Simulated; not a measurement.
# Ba2Si2RhW, a composed functional: a self-consistent calculation at fixed positions

Program: an electronic-structure code (development build), plane waves with its own PAW datasets. The cell is a crystal's, with a point defect. It was generated, and needn't be a real material.

## Input

Lengths are in Å, energies in eV and positions fractional. Keys for the starting density, mixing and convergence are left out.

```yaml
crystal:
  lattice:
    - [2.27711, 3.834253, -0.007771]
    - [-2.171057, 3.773023, -0.005968]
    - [-0.003978, -0.017508, 9.757542]
  atoms:
    - { symbol: Ba, position: [0.01101, 0.966691, 0.997578] }
    - { symbol: Ba, position: [0.984395, 0.998242, 0.497013] }
    - { symbol: Si, position: [0.355645, 0.306662, 0.249902] }
    - { symbol: Si, position: [0.654711, 0.684618, 0.769854] }
    - { symbol: Rh, position: [0.30109, 0.367399, 0.73219] }
    - { symbol: W, position: [0.616499, 0.67388, 0.228024] }
kpoints:
  mp_grid: { grid: [3, 3, 1], shift: [0, 0, 0] }
magnetization:
  spin_polarized: false
scf:
  occupations: { method: gaussian, width: 0.0549 }
hamiltonian:
  pseudopotentials: { kind: paw }
  xc: { exchange: pbesol, correlation: pbesol, exx: { coeff: 0.331 } }
basis:
  ecutwfc: 420
```

## Result

The hybrid ran on the mesh above. Its free energy and density were then corrected to a 5×5×2 mesh, by adding the change that a PBEsol run showed between the two meshes.

- Free energy: -29719.9427 eV per cell, -4953.3238 eV per atom (its zero depends on the PAW datasets)
- Valence electrons: 59
- k-points at the start of the run: 5
- Spin: not polarised

Electrons near each atom are the smooth valence density's integral over a sphere (radii in Å: Ba 1.40, Si 1.40, Rh 1.40, W 1.40). The spheres may overlap, only waves up to 11 Å⁻¹ are summed, and the values aren't ionic charges.

| Atom | Electrons |
|---|---|
| Ba 1 | 7.40 |
| Ba 2 | 7.34 |
| Si 3 | 3.53 |
| Si 4 | 3.09 |
| Rh 5 | 16.20 |
| W 6 | 12.35 |

Long-wave Fourier components of the smooth valence density, as its integral over the cell times exp(-iG·r), in electrons:

| h k l | d, Å | Re | Im |
|---|---|---|---|
| 0 0 1 | 9.758 | 0.47 | 3.08 |
| 0 0 2 | 4.879 | -16.6 | -5.04 |
| 1 0 0 | 3.886 | -3.24 | -5.86 |
| 1 1 0 | 3.803 | -0.62 | 3.49 |
| 0 1 0 | 3.793 | -4.37 | -0.28 |
| 1 0 -1 | 3.613 | -15.4 | -1.35 |
| 1 0 1 | 3.607 | 14.2 | 4.35 |
| 1 1 -1 | 3.547 | 16.5 | 1.43 |
| 1 1 1 | 3.539 | -16.0 | -6.15 |
| 0 1 -1 | 3.537 | -13.4 | 7.40 |
| 0 1 1 | 3.534 | 13.8 | -1.18 |
| 0 0 3 | 3.252 | 0.19 | -3.45 |
| 1 0 -2 | 3.043 | 18.2 | 3.10 |
| 1 0 2 | 3.036 | 15.6 | 7.87 |

This state isn't known to be the ground state.
